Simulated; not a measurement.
# LaBi2O4Cd, LDA +U: a self-consistent calculation at fixed positions

Program: an electronic-structure code (development build), plane waves with its own PAW datasets. The cell is a known structure type with other elements put in, at an estimated volume. It was generated, and needn't be a real material.

## Input

Lengths are in Å, energies in eV and positions fractional. Keys for the starting density, mixing and convergence are left out.

```yaml
crystal:
  lattice:
    - [3.825527, 0.0, 0.0]
    - [0.0, 3.825527, 0.0]
    - [0.0, 0.0, 9.232513]
  atoms:
    - { symbol: La, position: [0.0, 0.0, 0.0] }
    - { symbol: Bi, position: [0.5, 0.5, 0.7344] }
    - { symbol: Bi, position: [0.5, 0.5, 0.2656] }
    - { symbol: O, position: [0.5, 0.0, 0.847] }
    - { symbol: O, position: [0.0, 0.5, 0.847] }
    - { symbol: O, position: [0.5, 0.0, 0.153] }
    - { symbol: O, position: [0.0, 0.5, 0.153] }
    - { symbol: Cd, position: [0.0, 0.0, 0.5] }
kpoints:
  mp_grid: { grid: [5, 5, 2], shift: [0.0, 0.0, 0.5] }
magnetization:
  spin_polarized: false
scf:
  occupations: { method: gaussian, width: 0.025 }
  lower_state_search: "off"
hamiltonian:
  pseudopotentials: { kind: paw }
  xc: lda
  hubbard:
    projectors: all-electron-ortho-atomic
    sites: [{ species: Cd, l: d, u_eff: 10.0 }]
basis:
  ecutwfc: 420
```

## Result

- Free energy: -40589.0104 eV per cell, -5073.6263 eV per atom (its zero depends on the PAW datasets)
- Energy extrapolated to zero smearing: -40589.0098 eV per cell
- Valence electrons: 85
- k-points at the start of the run: 6
- Spin: not polarised

Electrons near each atom are the smooth valence density's integral over a sphere (radii in Å: La 1.40, Bi 1.40, O 0.95, Cd 1.40). The spheres may overlap, only waves up to 11 Å⁻¹ are summed, and the values aren't ionic charges.

| Atom | Electrons |
|---|---|
| La 1 | 8.51 |
| Bi 2 | 12.93 |
| Bi 3 | 12.93 |
| O 4 | 5.73 |
| O 5 | 5.73 |
| O 6 | 5.73 |
| O 7 | 5.73 |
| Cd 8 | 18.69 |

Eigenvalues of the Hubbard occupation matrices (for one spin):

- Cd 8 4d: 1.00 1.00 1.00 1.00 1.00

Long-wave Fourier components of the smooth valence density, as its integral over the cell times exp(-iG·r), in electrons:

| h k l | d, Å | Re | Im |
|---|---|---|---|
| 0 0 1 | 9.232 | 1.37 | 0.00 |
| 0 0 2 | 4.616 | -5.31 | 0.00 |
| 0 1 0 | 3.825 | 1.86 | 0.00 |
| 1 0 0 | 3.825 | 1.86 | 0.00 |
| 0 1 1 | 3.534 | -7.63 | 0.00 |
| 0 1 -1 | 3.534 | -7.63 | 0.00 |
| 1 0 1 | 3.534 | -7.63 | 0.00 |
| 1 0 -1 | 3.534 | -7.63 | 0.00 |
| 0 0 3 | 3.078 | -22.4 | 0.00 |
| 0 1 2 | 2.946 | 32.4 | 0.00 |
| 0 1 -2 | 2.946 | 32.4 | 0.00 |
| 1 0 2 | 2.946 | 32.4 | 0.00 |
| 1 0 -2 | 2.946 | 32.4 | 0.00 |
| 1 1 0 | 2.705 | 13.0 | 0.00 |

This state isn't known to be the ground state.
